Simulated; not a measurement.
# HY4, BLYP: a self-consistent calculation at fixed positions

Program: an electronic-structure code (development build), plane waves with its own PAW datasets. The system is an isolated atom, molecule or cluster in a periodic box.

## Input

Lengths are in Å, energies in eV and positions fractional. Keys for the starting density, mixing and convergence are left out.

```yaml
crystal:
  lattice:
    - [13.54371, 0.0, 0.0]
    - [0.0, 13.54371, 0.0]
    - [0.0, 0.0, 13.54371]
  atoms:
    - { symbol: H, position: [0.5, 0.5, 0.5] }
    - { symbol: "Y", position: [0.595967056, 0.404032944, 0.404032944] }
    - { symbol: "Y", position: [0.404032944, 0.595967056, 0.404032944] }
    - { symbol: "Y", position: [0.404032944, 0.404032944, 0.595967056] }
    - { symbol: "Y", position: [0.595967056, 0.595967056, 0.595967056] }
  symmetry: { detect: false, time_reversal: true }
kpoints:
  mp_grid: { grid: [1, 1, 1], shift: [0.0, 0.0, 0.0] }
magnetization:
  spin_polarized: false
scf:
  occupations: { method: fermi_dirac }
  lower_state_search: "off"
hamiltonian:
  pseudopotentials: { kind: paw }
  xc: blyp
total_charge: 1
basis:
  ecutwfc: 420
```

## Result

- Free energy: -15451.4276 eV per cell, -3090.2855 eV per atom (its zero depends on the PAW datasets)
- Energy extrapolated to zero smearing: -15451.1757 eV per cell
- Valence electrons: 44
- k-points at the start of the run: 1
- Spin: not polarised

Electrons near each atom are the smooth valence density's integral over a sphere (radii in Å: H 0.66, Y 1.40). The spheres may overlap, only waves up to 11 Å⁻¹ are summed, and the values aren't ionic charges.

| Atom | Electrons |
|---|---|
| H 1 | 0.69 |
| Y 2 | 8.71 |
| Y 3 | 8.71 |
| Y 4 | 8.71 |
| Y 5 | 8.71 |

Long-wave Fourier components of the smooth valence density, as its integral over the cell times exp(-iG·r), in electrons:

| h k l | d, Å | Re | Im |
|---|---|---|---|
| 0 0 1 | 13.544 | -35.0 | 0.00 |
| 0 1 0 | 13.544 | -35.0 | 0.00 |
| 1 0 0 | 13.544 | -35.0 | 0.00 |
| 0 1 1 | 9.577 | 27.9 | 0.00 |
| 0 1 -1 | 9.577 | 27.9 | 0.00 |
| 1 0 1 | 9.577 | 27.9 | 0.00 |
| 1 0 -1 | 9.577 | 27.9 | 0.00 |
| 1 1 0 | 9.577 | 27.9 | 0.00 |
| 1 -1 0 | 9.577 | 27.9 | 0.00 |
| 1 1 1 | 7.819 | -22.3 | -6.40 |
| 1 1 -1 | 7.819 | -22.3 | 6.40 |
| 1 -1 1 | 7.819 | -22.3 | 6.40 |
| 1 -1 -1 | 7.819 | -22.3 | -6.40 |
| 0 0 2 | 6.772 | 14.5 | 0.00 |

This state isn't known to be the ground state.
